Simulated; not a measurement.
# HgSb2O6, a composed functional: a self-consistent calculation at fixed positions

Program: an electronic-structure code (development build), plane waves with its own PAW datasets. The cell is a known structure type with other elements put in, at an estimated volume. It was generated, and needn't be a real material.

## Input

Lengths are in Å, energies in eV and positions fractional. Keys for the starting density, mixing and convergence are left out.

```yaml
crystal:
  lattice:
    - [5.076106, 0.0, 0.0]
    - [-2.538053, 4.39604, 0.0]
    - [0.0, 0.0, 5.217498]
  atoms:
    - { symbol: Hg, position: [0.0, 0.0, 0.0] }
    - { symbol: Sb, position: [0.3333, 0.6667, 0.5] }
    - { symbol: Sb, position: [0.6667, 0.3333, 0.5] }
    - { symbol: O, position: [0.38, 0.0, 0.2955] }
    - { symbol: O, position: [0.0, 0.38, 0.2955] }
    - { symbol: O, position: [0.62, 0.62, 0.2955] }
    - { symbol: O, position: [0.0, 0.62, 0.7045] }
    - { symbol: O, position: [0.62, 0.0, 0.7045] }
    - { symbol: O, position: [0.38, 0.38, 0.7045] }
kpoints:
  mp_grid: { grid: [4, 4, 4], shift: [0.0, 0.0, 0.0] }
magnetization:
  spin_polarized: false
scf:
  occupations: { method: cold, width: 0.1049 }
  lower_state_search: "off"
hamiltonian:
  pseudopotentials: { kind: paw }
  xc:
    exchange: { pbe: { weight: 1.0, kappa: 0.465, mu: 0.2472 } }
    correlation: { pbe: { weight: 1.0, beta: 0.0561 } }
basis:
  ecutwfc: 420
```

## Result

- Free energy: -30238.5312 eV per cell, -3359.8368 eV per atom (its zero depends on the PAW datasets)
- Energy extrapolated to zero smearing: -30238.5312 eV per cell
- Valence electrons: 86
- k-points at the start of the run: 24
- Spin: not polarised

Electrons near each atom are the smooth valence density's integral over a sphere (radii in Å: Hg 1.40, Sb 1.40, O 0.95). The spheres may overlap, only waves up to 11 Å⁻¹ are summed, and the values aren't ionic charges.

| Atom | Electrons |
|---|---|
| Hg 1 | 18.24 |
| Sb 2 | 14.69 |
| Sb 3 | 14.69 |
| O 4 | 5.83 |
| O 5 | 5.83 |
| O 6 | 5.83 |
| O 7 | 5.83 |
| O 8 | 5.83 |
| O 9 | 5.83 |

Long-wave Fourier components of the smooth valence density, as its integral over the cell times exp(-iG·r), in electrons:

| h k l | d, Å | Re | Im |
|---|---|---|---|
| 0 0 1 | 5.218 | -16.4 | 0.00 |
| 0 1 0 | 4.396 | -0.25 | 0.00 |
| 1 0 0 | 4.396 | -0.25 | 0.00 |
| 1 -1 0 | 4.396 | -0.26 | 0.00 |
| 0 1 1 | 3.362 | 24.2 | 0.00 |
| 0 1 -1 | 3.362 | 24.2 | 0.00 |
| 1 0 1 | 3.362 | 24.2 | 0.00 |
| 1 0 -1 | 3.362 | 24.2 | 0.00 |
| 1 -1 1 | 3.362 | 24.2 | 0.00 |
| 1 -1 -1 | 3.362 | 24.2 | 0.00 |
| 0 0 2 | 2.609 | 6.27 | 0.00 |
| 1 1 0 | 2.538 | 14.8 | 0.00 |
| 1 -2 0 | 2.538 | 14.8 | 0.00 |
| 2 -1 0 | 2.538 | 14.8 | 0.00 |

This state isn't known to be the ground state.
